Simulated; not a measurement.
# Sr8O7N, r2SCAN: a self-consistent calculation at fixed positions

Program: an electronic-structure code (development build), plane waves with its own PAW datasets. The cell is a crystal's, with a point defect. It was generated, and needn't be a real material.

## Input

Lengths are in Å, energies in eV and positions fractional. Keys for the starting density, mixing and convergence are left out.

```yaml
crystal:
  lattice:
    - [0.0, 5.23007459, 5.23007459]
    - [5.23007459, 0.0, 5.23007459]
    - [5.23007459, 5.23007459, 0.0]
  atoms:
    - { symbol: Sr, position: [0.0, 0.0, 0.0] }
    - { symbol: Sr, position: [0.999660899, 0.999660899, 0.500339101] }
    - { symbol: Sr, position: [0.999660899, 0.500339101, 0.999660899] }
    - { symbol: Sr, position: [0.999660899, 0.500339101, 0.500339101] }
    - { symbol: Sr, position: [0.500339101, 0.999660899, 0.999660899] }
    - { symbol: Sr, position: [0.500339101, 0.999660899, 0.500339101] }
    - { symbol: Sr, position: [0.500339101, 0.500339101, 0.999660899] }
    - { symbol: Sr, position: [0.5, 0.5, 0.5] }
    - { symbol: O, position: [0.25, 0.25, 0.25] }
    - { symbol: O, position: [0.25, 0.25, 0.75] }
    - { symbol: O, position: [0.25, 0.75, 0.25] }
    - { symbol: O, position: [0.25, 0.75, 0.75] }
    - { symbol: O, position: [0.75, 0.25, 0.25] }
    - { symbol: O, position: [0.75, 0.25, 0.75] }
    - { symbol: O, position: [0.75, 0.75, 0.25] }
    - { symbol: "N", position: [0.75, 0.75, 0.75], spin: 1.0 }
kpoints:
  mp_grid: { grid: [3, 3, 3], shift: [0.0, 0.0, 0.0] }
magnetization:
  spin_polarized: true
scf:
  occupations: { method: fermi_dirac, width: 0.0161 }
hamiltonian:
  pseudopotentials: { kind: paw }
  xc: r2scan
basis:
  ecutwfc: 500
```

## Result

- Free energy: -32829.5662 eV per cell, -2051.8479 eV per atom (its zero depends on the PAW datasets)
- Energy extrapolated to zero smearing: -32829.5662 eV per cell
- Valence electrons: 127
- k-points at the start of the run: 14 (the crystal's symmetry wasn't imposed)
- Spin: collinear
- Total spin moment of the cell: about 1.0 μB

Electrons near each atom are the smooth valence density's integral over a sphere (radii in Å: Sr 1.40, O 0.95, N 1.02). The spheres may overlap, only waves up to 11 Å⁻¹ are summed, and the values aren't ionic charges. The spin moments are the program's own, from other spheres that don't overlap.

| Atom | Electrons | Spin moment, μB |
|---|---|---|
| Sr 1 | 8.10 | 0.00 |
| Sr 2 | 8.11 | 0.01 |
| Sr 3 | 8.11 | 0.01 |
| Sr 4 | 8.11 | 0.01 |
| Sr 5 | 8.11 | 0.01 |
| Sr 6 | 8.11 | 0.01 |
| Sr 7 | 8.11 | 0.01 |
| Sr 8 | 8.10 | 0.00 |
| O 9 | 5.63 | 0.03 |
| O 10 | 5.64 | 0.01 |
| O 11 | 5.64 | 0.01 |
| O 12 | 5.64 | 0.01 |
| O 13 | 5.64 | 0.00 |
| O 14 | 5.64 | 0.00 |
| O 15 | 5.64 | 0.00 |
| N 16 | 4.65 | 0.78 |

Long-wave Fourier components of the smooth valence density, as its integral over the cell times exp(-iG·r), in electrons:

| h k l | d, Å | Re | Im |
|---|---|---|---|
| 0 0 1 | 6.039 | 0.00 | -0.99 |
| 0 1 0 | 6.039 | 0.00 | -0.99 |
| 1 0 0 | 6.039 | 0.00 | -0.90 |
| 1 1 1 | 6.039 | 0.00 | 0.99 |
| 0 1 1 | 5.230 | 1.09 | 0.00 |
| 1 0 1 | 5.230 | 1.09 | 0.00 |
| 1 1 0 | 5.230 | 1.09 | 0.00 |
| 0 1 -1 | 3.698 | -1.24 | 0.00 |
| 1 0 -1 | 3.698 | -1.02 | 0.00 |
| 1 1 2 | 3.698 | -1.24 | 0.00 |
| 1 2 1 | 3.698 | -1.24 | 0.00 |
| 1 -1 0 | 3.698 | -1.02 | 0.00 |
| 2 1 1 | 3.698 | -1.02 | 0.00 |
| 0 1 2 | 3.154 | 0.00 | 1.16 |

This state isn't known to be the ground state.
